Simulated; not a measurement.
# Gd2Ir4, r2SCAN +U: a self-consistent calculation at fixed positions

Program: an electronic-structure code (development build), plane waves with its own PAW datasets. The cell is strained, with displaced atoms. It was generated, and needn't be a real material.

## Input

Lengths are in Å, energies in eV and positions fractional. Keys for the starting density, mixing and convergence are left out.

```yaml
crystal:
  lattice:
    - [-0.125279, 3.718263, 3.808941]
    - [3.920316, -0.167041, 3.850703]
    - [3.87945, 3.719159, -0.126175]
  atoms:
    - { symbol: Gd, position: [0.002751, 0.964888, 0.009142] }
    - { symbol: Gd, position: [0.253017, 0.263944, 0.257071] }
    - { symbol: Ir, position: [0.664531, 0.581913, 0.620254] }
    - { symbol: Ir, position: [0.143817, 0.605928, 0.654442] }
    - { symbol: Ir, position: [0.641222, 0.646848, 0.098909] }
    - { symbol: Ir, position: [0.626458, 0.140177, 0.574419] }
kpoints:
  mp_grid: { grid: [4, 4, 4], shift: [0.5, 0.5, 0.0] }
magnetization:
  spin_polarized: false
scf:
  occupations: { method: fermi_dirac }
hamiltonian:
  pseudopotentials: { kind: paw }
  xc: r2scan
  hubbard:
    projectors: all-electron-ortho-atomic
    sites: [{ species: Gd, l: f, u_eff: 2.81 }]
basis:
  ecutwfc: 500
```

## Result

- Free energy: -66473.7674 eV per cell, -11078.9612 eV per atom (its zero depends on the PAW datasets)
- Energy extrapolated to zero smearing: -66473.6228 eV per cell
- Valence electrons: 104
- k-points at the start of the run: 32
- Spin: not polarised

Electrons near each atom are the smooth valence density's integral over a sphere (radii in Å: Gd 1.40, Ir 1.40). The spheres may overlap, only waves up to 11 Å⁻¹ are summed, and the values aren't ionic charges.

| Atom | Electrons |
|---|---|
| Gd 1 | 15.93 |
| Gd 2 | 15.95 |
| Ir 3 | 16.02 |
| Ir 4 | 16.00 |
| Ir 5 | 15.99 |
| Ir 6 | 15.98 |

Eigenvalues of the Hubbard occupation matrices (for one spin):

- Gd 1 4f: 0.01 0.01 0.01 0.85 0.98 0.98 0.99
- Gd 2 4f: 0.00 0.01 0.01 0.85 0.98 0.98 0.99

Long-wave Fourier components of the smooth valence density, as its integral over the cell times exp(-iG·r), in electrons:

| h k l | d, Å | Re | Im |
|---|---|---|---|
| 0 1 0 | 4.583 | -9.43 | 4.43 |
| 0 0 1 | 4.517 | -5.13 | 3.78 |
| 1 0 0 | 4.512 | -2.78 | 6.79 |
| 1 1 1 | 4.323 | -3.57 | -1.85 |
| 0 1 1 | 3.959 | -0.28 | 4.09 |
| 1 1 0 | 3.889 | -1.58 | 4.24 |
| 1 0 1 | 3.797 | 3.93 | 0.15 |
| 1 0 -1 | 2.807 | 19.2 | -3.04 |
| 1 -1 0 | 2.802 | 18.5 | -4.55 |
| 0 1 -1 | 2.779 | 19.7 | 13.7 |
| 1 2 1 | 2.743 | 18.7 | -5.27 |
| 1 1 2 | 2.683 | 16.9 | -1.25 |
| 2 1 1 | 2.659 | 18.7 | 4.17 |
| 1 -1 -1 | 2.409 | 18.4 | 19.1 |

This state isn't known to be the ground state.
